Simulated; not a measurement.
# Cu, HSE06: a self-consistent calculation at fixed positions

Program: an electronic-structure code (development build), plane waves with its own PAW datasets. The cell is a known structure type with other elements put in, at an estimated volume. It was generated, and needn't be a real material.

## Input

Lengths are in Å, energies in eV and positions fractional. Keys for the starting density, mixing and convergence are left out.

```yaml
crystal:
  lattice:
    - [-1.505575, 1.505575, 1.505575]
    - [1.505575, -1.505575, 1.505575]
    - [1.505575, 1.505575, -1.505575]
  atoms:
    - { symbol: Cu, position: [0.0, 0.0, 0.0], spin: 1.0 }
kpoints:
  mp_grid: { grid: [5, 5, 5], shift: [0, 0, 0] }
magnetization:
  spin_polarized: true
scf:
  occupations: { method: fermi_dirac }
hamiltonian:
  pseudopotentials: { kind: paw }
  xc: hse06
basis:
  ecutwfc: 420
```

## Result

The hybrid ran on the mesh above. Its free energy and density were then corrected to a 8×8×8 mesh, by adding the change that a PBE run showed between the two meshes.

- Free energy: -6624.1071 eV per cell, -6624.1071 eV per atom (its zero depends on the PAW datasets)
- Valence electrons: 19
- k-points at the start of the run: 10
- Spin: collinear
- Total spin moment of the cell: about 0.1 μB

Electrons near each atom are the smooth valence density's integral over a sphere (radii in Å: Cu 1.40). The spheres may overlap, only waves up to 11 Å⁻¹ are summed, and the values aren't ionic charges. The spin moments are the program's own, from other spheres that don't overlap.

| Atom | Electrons | Spin moment, μB |
|---|---|---|
| Cu 1 | 18.57 | 0.05 |

Long-wave Fourier components of the smooth valence density, as its integral over the cell times exp(-iG·r), in electrons:

| h k l | d, Å | Re | Im |
|---|---|---|---|
| 0 0 1 | 2.129 | 12.0 | 0.00 |
| 0 1 0 | 2.129 | 12.0 | 0.00 |
| 0 1 -1 | 2.129 | 12.0 | 0.00 |
| 1 0 0 | 2.129 | 12.0 | 0.00 |
| 1 0 -1 | 2.129 | 12.0 | 0.00 |
| 1 -1 0 | 2.129 | 12.0 | 0.00 |
| 1 1 -1 | 1.506 | 8.72 | 0.00 |
| 1 -1 1 | 1.506 | 8.72 | 0.00 |
| 1 -1 -1 | 1.506 | 8.72 | 0.00 |
| 0 1 1 | 1.229 | 6.56 | 0.00 |
| 0 1 -2 | 1.229 | 6.56 | 0.00 |
| 0 2 -1 | 1.229 | 6.56 | 0.00 |
| 1 0 1 | 1.229 | 6.56 | 0.00 |
| 1 0 -2 | 1.229 | 6.56 | 0.00 |

This state isn't known to be the ground state.
